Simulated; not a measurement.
# Cl6CdSn, PBE: a self-consistent calculation at fixed positions

Program: an electronic-structure code (development build), plane waves with its own PAW datasets. The cell is a known structure type with other elements put in, at an estimated volume. It was generated, and needn't be a real material.

## Input

Lengths are in Å, energies in eV and positions fractional. Keys for the starting density, mixing and convergence are left out.

```yaml
crystal:
  lattice:
    - [6.58659, 0.0, 0.0]
    - [-3.293295, 5.704159, 0.0]
    - [0.0, -3.802768, 5.91607]
  atoms:
    - { symbol: Cl, position: [0.421, 0.23, 0.249] }
    - { symbol: Cl, position: [0.019, 0.44, 0.249] }
    - { symbol: Cl, position: [0.809, 0.828, 0.249] }
    - { symbol: Cl, position: [0.579, 0.77, 0.751] }
    - { symbol: Cl, position: [0.981, 0.56, 0.751] }
    - { symbol: Cl, position: [0.191, 0.172, 0.751] }
    - { symbol: Cd, position: [0.5, 0.0, 0.5] }
    - { symbol: Sn, position: [0.0, 0.0, 0.0] }
kpoints:
  mp_grid: { grid: [4, 4, 3], shift: [0.0, 0.0, 0.5] }
magnetization:
  spin_polarized: false
scf:
  occupations: { method: fermi_dirac }
  lower_state_search: "off"
hamiltonian:
  pseudopotentials: { kind: paw }
  xc: pbe
basis:
  ecutwfc: 420
```

## Result

- Free energy: -20762.0553 eV per cell, -2595.2569 eV per atom (its zero depends on the PAW datasets)
- Energy extrapolated to zero smearing: -20762.0550 eV per cell
- Valence electrons: 76
- k-points at the start of the run: 26
- Spin: not polarised

Electrons near each atom are the smooth valence density's integral over a sphere (radii in Å: Cl 1.28, Cd 1.40, Sn 1.40). The spheres may overlap, only waves up to 11 Å⁻¹ are summed, and the values aren't ionic charges.

| Atom | Electrons |
|---|---|
| Cl 1 | 6.14 |
| Cl 2 | 6.14 |
| Cl 3 | 6.14 |
| Cl 4 | 6.14 |
| Cl 5 | 6.14 |
| Cl 6 | 6.14 |
| Cd 7 | 18.26 |
| Sn 8 | 12.08 |

Long-wave Fourier components of the smooth valence density, as its integral over the cell times exp(-iG·r), in electrons:

| h k l | d, Å | Re | Im |
|---|---|---|---|
| 0 0 1 | 5.916 | -5.65 | 0.00 |
| 0 1 -1 | 5.431 | -0.49 | 0.00 |
| 1 0 0 | 5.431 | -0.49 | 0.00 |
| 1 -1 0 | 5.431 | -0.49 | 0.00 |
| 0 1 0 | 4.798 | 23.6 | 0.00 |
| 1 0 -1 | 4.798 | 23.6 | 0.00 |
| 1 -1 1 | 4.798 | 23.6 | 0.00 |
| 0 1 -2 | 3.502 | 26.3 | 0.00 |
| 1 0 1 | 3.502 | 26.3 | 0.00 |
| 1 -1 -1 | 3.502 | 26.3 | 0.00 |
| 1 1 -1 | 3.293 | 12.3 | 0.00 |
| 1 -2 1 | 3.293 | 12.3 | 0.00 |
| 2 -1 0 | 3.293 | 12.3 | 0.00 |
| 0 1 1 | 3.014 | -8.93 | 0.00 |

This state isn't known to be the ground state.
